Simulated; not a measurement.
# Ca2PtTl, r2SCAN: a self-consistent calculation at fixed positions

Program: an electronic-structure code (development build), plane waves with its own PAW datasets. The cell is a known structure type with other elements put in, then strained and with its atoms displaced. It was generated, and needn't be a real material.

## Input

Lengths are in Å, energies in eV and positions fractional. Keys for the starting density, mixing and convergence are left out.

```yaml
crystal:
  lattice:
    - [0.113309, 3.562071, 3.443107]
    - [3.677387, -0.088734, 3.645151]
    - [3.57043, 3.657157, 0.018223]
  atoms:
    - { symbol: Ca, position: [0.250429, 0.25492, 0.240092] }
    - { symbol: Ca, position: [0.503906, 0.5066, 0.500435] }
    - { symbol: Pt, position: [0.775496, 0.73842, 0.742179] }
    - { symbol: Tl, position: [0.994017, 0.015523, 0.988052] }
kpoints:
  mp_grid: { grid: [5, 4, 5], shift: [0.0, 0.5, 0.5] }
magnetization:
  spin_polarized: false
scf:
  occupations: { method: fermi_dirac }
  lower_state_search: "off"
hamiltonian:
  pseudopotentials: { kind: paw }
  xc: r2scan
basis:
  ecutwfc: 500
```

## Result

- Free energy: -27640.6240 eV per cell, -6910.1560 eV per atom (its zero depends on the PAW datasets)
- Energy extrapolated to zero smearing: -27640.5848 eV per cell
- Valence electrons: 51
- k-points at the start of the run: 50
- Spin: not polarised

Electrons near each atom are the smooth valence density's integral over a sphere (radii in Å: Ca 1.40, Pt 1.40, Tl 1.40). The spheres may overlap, only waves up to 11 Å⁻¹ are summed, and the values aren't ionic charges.

| Atom | Electrons |
|---|---|
| Ca 1 | 8.52 |
| Ca 2 | 8.54 |
| Pt 3 | 16.86 |
| Tl 4 | 11.41 |

Long-wave Fourier components of the smooth valence density, as its integral over the cell times exp(-iG·r), in electrons:

| h k l | d, Å | Re | Im |
|---|---|---|---|
| 0 1 0 | 4.293 | 0.94 | 6.31 |
| 1 1 1 | 4.155 | 1.45 | -6.24 |
| 0 0 1 | 4.121 | 1.89 | 7.54 |
| 1 0 0 | 3.978 | 4.24 | 7.06 |
| 1 0 1 | 3.650 | -4.37 | 1.81 |
| 0 1 1 | 3.562 | -4.26 | -2.21 |
| 1 1 0 | 3.526 | -4.31 | 0.40 |
| 0 1 -1 | 2.604 | 24.8 | -1.42 |
| 1 2 1 | 2.588 | 24.7 | -0.70 |
| 1 1 2 | 2.555 | 24.3 | 0.70 |
| 1 -1 0 | 2.544 | 23.9 | -1.12 |
| 2 1 1 | 2.474 | 23.2 | -1.75 |
| 1 0 -1 | 2.432 | 22.7 | -2.37 |
| 1 -1 1 | 2.232 | 2.07 | 4.14 |

This state isn't known to be the ground state.
